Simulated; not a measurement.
# NiTe2, PBE: a self-consistent calculation at fixed positions

Program: an electronic-structure code (development build), plane waves with its own PAW datasets. The cell is a known structure type with other elements put in, then strained and with its atoms displaced. It was generated, and needn't be a real material.

## Input

Lengths are in Å, energies in eV and positions fractional. Keys for the starting density, mixing and convergence are left out.

```yaml
crystal:
  lattice:
    - [1.920822, 3.503227, 0.00188]
    - [-1.906604, 3.495018, -0.003448]
    - [0.006766, -0.00115, 5.095013]
  atoms:
    - { symbol: Ni, position: [0.998436, 0.01931, 0.995798] }
    - { symbol: Te, position: [0.345704, 0.330064, 0.239332] }
    - { symbol: Te, position: [0.662335, 0.67045, 0.753119] }
kpoints:
  mp_grid: { grid: [5, 5, 4], shift: [0.0, 0.0, 0.0] }
magnetization:
  spin_polarized: false
scf:
  occupations: { method: fermi_dirac }
  lower_state_search: "off"
hamiltonian:
  pseudopotentials: { kind: paw }
  xc: pbe
basis:
  ecutwfc: 420
```

## Result

- Free energy: -19800.2194 eV per cell, -6600.0731 eV per atom (its zero depends on the PAW datasets)
- Energy extrapolated to zero smearing: -19800.1911 eV per cell
- Valence electrons: 50
- k-points at the start of the run: 51
- Spin: not polarised

Electrons near each atom are the smooth valence density's integral over a sphere (radii in Å: Ni 1.38, Te 1.40). The spheres may overlap, only waves up to 11 Å⁻¹ are summed, and the values aren't ionic charges.

| Atom | Electrons |
|---|---|
| Ni 1 | 17.84 |
| Te 2 | 14.11 |
| Te 3 | 14.11 |

Long-wave Fourier components of the smooth valence density, as its integral over the cell times exp(-iG·r), in electrons:

| h k l | d, Å | Re | Im |
|---|---|---|---|
| 0 0 1 | 5.095 | 17.3 | 0.45 |
| 1 1 0 | 3.499 | 4.50 | -1.35 |
| 1 0 0 | 3.364 | 3.19 | 0.42 |
| 0 1 0 | 3.352 | 4.40 | -1.72 |
| 1 1 -1 | 2.885 | -3.03 | -1.02 |
| 1 1 1 | 2.884 | 28.8 | -1.19 |
| 1 0 1 | 2.810 | -2.04 | 0.50 |
| 1 0 -1 | 2.804 | 27.4 | -0.91 |
| 0 1 -1 | 2.804 | 28.0 | -2.33 |
| 0 1 1 | 2.797 | -2.68 | -1.60 |
| 0 0 2 | 2.547 | -3.49 | -0.10 |
| 1 1 -2 | 2.060 | 15.5 | -2.12 |
| 1 1 2 | 2.059 | 17.5 | -0.49 |
| 1 0 2 | 2.033 | 16.3 | 0.80 |

This state isn't known to be the ground state.
